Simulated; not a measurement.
# Ni2Se2Hg, r2SCAN: a self-consistent calculation at fixed positions

Program: an electronic-structure code (development build), plane waves with its own PAW datasets. The cell is a known structure type with other elements put in, at an estimated volume. It was generated, and needn't be a real material.

## Input

Lengths are in Å, energies in eV and positions fractional. Keys for the starting density, mixing and convergence are left out.

```yaml
crystal:
  lattice:
    - [0.0, 3.92333, 0.0]
    - [3.92333, 0.0, 0.0]
    - [1.961665, 1.961665, -6.606135]
  atoms:
    - { symbol: Ni, position: [0.75, 0.25, 0.5] }
    - { symbol: Ni, position: [0.25, 0.75, 0.5] }
    - { symbol: Se, position: [0.36, 0.36, 0.28] }
    - { symbol: Se, position: [0.64, 0.64, 0.72] }
    - { symbol: Hg, position: [0.0, 0.0, 0.0] }
kpoints:
  mp_grid: { grid: [5, 5, 3], shift: [0.5, 0.5, 0.0] }
magnetization:
  spin_polarized: false
scf:
  occupations: { method: fermi_dirac }
  lower_state_search: "off"
hamiltonian:
  pseudopotentials: { kind: paw }
  xc: r2scan
basis:
  ecutwfc: 500
```

## Result

- Free energy: -36475.1666 eV per cell, -7295.0333 eV per atom (its zero depends on the PAW datasets)
- Energy extrapolated to zero smearing: -36475.0857 eV per cell
- Valence electrons: 88
- k-points at the start of the run: 24
- Spin: not polarised

Electrons near each atom are the smooth valence density's integral over a sphere (radii in Å: Ni 1.38, Se 1.40, Hg 1.40). The spheres may overlap, only waves up to 11 Å⁻¹ are summed, and the values aren't ionic charges.

| Atom | Electrons |
|---|---|
| Ni 1 | 17.59 |
| Ni 2 | 17.59 |
| Se 3 | 15.03 |
| Se 4 | 15.03 |
| Hg 5 | 18.51 |

Long-wave Fourier components of the smooth valence density, as its integral over the cell times exp(-iG·r), in electrons:

| h k l | d, Å | Re | Im |
|---|---|---|---|
| 0 0 1 | 6.606 | -21.1 | 0.00 |
| 0 1 0 | 3.761 | -0.97 | 0.00 |
| 0 1 1 | 3.761 | -0.97 | 0.00 |
| 1 0 0 | 3.761 | -0.97 | 0.00 |
| 1 0 1 | 3.761 | -0.97 | 0.00 |
| 0 0 2 | 3.303 | 20.6 | 0.00 |
| 0 1 2 | 2.929 | 31.0 | 0.00 |
| 0 1 -1 | 2.929 | 31.0 | 0.00 |
| 1 0 2 | 2.929 | 31.0 | 0.00 |
| 1 0 -1 | 2.929 | 31.0 | 0.00 |
| 1 1 1 | 2.774 | 6.16 | 0.00 |
| 1 -1 0 | 2.774 | 6.16 | 0.00 |
| 1 1 0 | 2.558 | 32.1 | 0.00 |
| 1 1 2 | 2.558 | 32.1 | 0.00 |

This state isn't known to be the ground state.
